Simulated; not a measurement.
# NiF6Sn, a composed functional: a self-consistent calculation at fixed positions

Program: an electronic-structure code (development build), plane waves with its own PAW datasets. The cell is a crystal's, with a point defect. It was generated, and needn't be a real material.

## Input

Lengths are in Å, energies in eV and positions fractional. Keys for the starting density, mixing and convergence are left out.

```yaml
crystal:
  lattice:
    - [2.731818, 4.592678, -0.067334]
    - [-2.463276, 4.437635, -0.050717]
    - [-2.567588, 1.366836, 4.608217]
  atoms:
    - { symbol: Ni, position: [0.497746, 0.00827, 0.50785] }
    - { symbol: F, position: [0.008577, 0.990281, 0.019886] }
    - { symbol: F, position: [0.418761, 0.570836, 0.24842] }
    - { symbol: F, position: [0.022219, 0.181446, 0.242843] }
    - { symbol: F, position: [0.803657, 0.771845, 0.241697] }
    - { symbol: F, position: [0.597411, 0.421009, 0.762707] }
    - { symbol: F, position: [0.978626, 0.825049, 0.750346] }
    - { symbol: Sn, position: [0.186774, 0.250801, 0.731338] }
kpoints:
  mp_grid: { grid: [4, 5, 4], shift: [0.5, 0.5, 0.0] }
magnetization:
  spin_polarized: false
scf:
  occupations: { method: fermi_dirac }
  lower_state_search: "off"
hamiltonian:
  pseudopotentials: { kind: paw }
  xc:
    exchange: { pbe: { weight: 1.0, kappa: 0.562, mu: 0.2784 } }
    correlation: pbesol
basis:
  ecutwfc: 420
```

## Result

- Free energy: -16798.5691 eV per cell, -2099.8211 eV per atom (its zero depends on the PAW datasets)
- Energy extrapolated to zero smearing: -16798.4170 eV per cell
- Valence electrons: 74
- k-points at the start of the run: 40
- Spin: not polarised

Electrons near each atom are the smooth valence density's integral over a sphere (radii in Å: Ni 1.38, F 0.96, Sn 1.40). The spheres may overlap, only waves up to 11 Å⁻¹ are summed, and the values aren't ionic charges.

| Atom | Electrons |
|---|---|
| Ni 1 | 17.00 |
| F 2 | 6.50 |
| F 3 | 6.49 |
| F 4 | 6.49 |
| F 5 | 6.55 |
| F 6 | 6.52 |
| F 7 | 6.53 |
| Sn 8 | 11.90 |

Long-wave Fourier components of the smooth valence density, as the integral over the cell of the density times exp(-iG·r), in electrons:

| h k l | d, Å | Re | Im |
|---|---|---|---|
| 0 0 1 | 4.618 | -9.47 | 4.02 |
| 1 0 0 | 4.357 | -1.48 | -3.51 |
| 1 1 0 | 4.320 | -7.82 | -0.78 |
| 0 1 1 | 4.171 | 1.03 | 1.87 |
| 1 0 -1 | 3.874 | 13.7 | 1.11 |
| 1 1 1 | 3.734 | 17.7 | -4.75 |
| 0 1 0 | 3.719 | 15.7 | -4.15 |
| 1 1 -1 | 2.782 | 22.9 | 3.14 |
| 1 0 1 | 2.747 | 22.4 | 1.38 |
| 0 1 2 | 2.707 | 20.1 | -1.43 |
| 2 1 0 | 2.670 | 2.60 | 1.80 |
| 1 -1 -1 | 2.594 | 3.99 | 0.00 |
| 1 2 1 | 2.536 | 3.09 | -2.96 |
| 1 0 -2 | 2.395 | -11.2 | 2.13 |

This state isn't known to be the ground state. Spin polarisation was switched off, and a magnetic state may lie much lower.
